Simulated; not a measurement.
# Ag2NdIn, PBE: a self-consistent calculation at fixed positions

Program: an electronic-structure code (development build), plane waves with its own PAW datasets. The cell is a known structure type with other elements put in, then strained and with its atoms displaced. It was generated, and needn't be a real material.

## Input

Lengths are in Å, energies in eV and positions fractional. Keys for the starting density, mixing and convergence are left out.

```yaml
crystal:
  lattice:
    - [0.051277, 3.647335, 3.674346]
    - [3.572425, 0.116553, 3.60907]
    - [3.527968, 3.537601, 0.161011]
  atoms:
    - { symbol: Ag, position: [0.289297, 0.198572, 0.235087] }
    - { symbol: Ag, position: [0.75422, 0.743763, 0.716559] }
    - { symbol: Nd, position: [0.043116, 0.975035, 0.020577] }
    - { symbol: In, position: [0.514558, 0.465602, 0.499977] }
kpoints:
  mp_grid: { grid: [4, 5, 5], shift: [0.5, 0.0, 0.5] }
magnetization:
  spin_polarized: false
scf:
  occupations: { method: fermi_dirac }
  lower_state_search: "off"
hamiltonian:
  pseudopotentials: { kind: paw }
  xc: pbe
basis:
  ecutwfc: 420
```

## Result

- Free energy: -28109.2860 eV per cell, -7027.3215 eV per atom (its zero depends on the PAW datasets)
- Energy extrapolated to zero smearing: -28108.9674 eV per cell
- Valence electrons: 65
- k-points at the start of the run: 50
- Spin: not polarised

Electrons near each atom are the smooth valence density's integral over a sphere (radii in Å: Ag 1.40, Nd 1.40, In 1.40). The spheres may overlap, only waves up to 11 Å⁻¹ are summed, and the values aren't ionic charges.

| Atom | Electrons |
|---|---|
| Ag 1 | 18.12 |
| Ag 2 | 18.14 |
| Nd 3 | 11.59 |
| In 4 | 11.47 |

Long-wave Fourier components of the smooth valence density, as its integral over the cell times exp(-iG·r), in electrons:

| h k l | d, Å | Re | Im |
|---|---|---|---|
| 1 1 1 | 4.212 | 0.12 | -3.27 |
| 1 0 0 | 4.132 | -4.09 | -1.10 |
| 0 1 0 | 4.033 | 3.73 | 0.13 |
| 0 0 1 | 3.966 | -2.38 | -1.40 |
| 1 1 0 | 3.555 | -11.7 | -1.09 |
| 1 0 1 | 3.529 | -11.9 | -4.29 |
| 0 1 1 | 3.524 | -10.2 | -7.09 |
| 2 1 1 | 2.588 | 33.2 | -1.05 |
| 1 2 1 | 2.537 | 31.3 | 9.71 |
| 1 1 2 | 2.494 | 31.0 | 6.31 |
| 1 -1 0 | 2.493 | 30.3 | -10.5 |
| 1 0 -1 | 2.470 | 31.4 | -7.33 |
| 0 1 -1 | 2.428 | 31.0 | 3.23 |
| 2 2 1 | 2.196 | -1.37 | -2.70 |

This state isn't known to be the ground state.
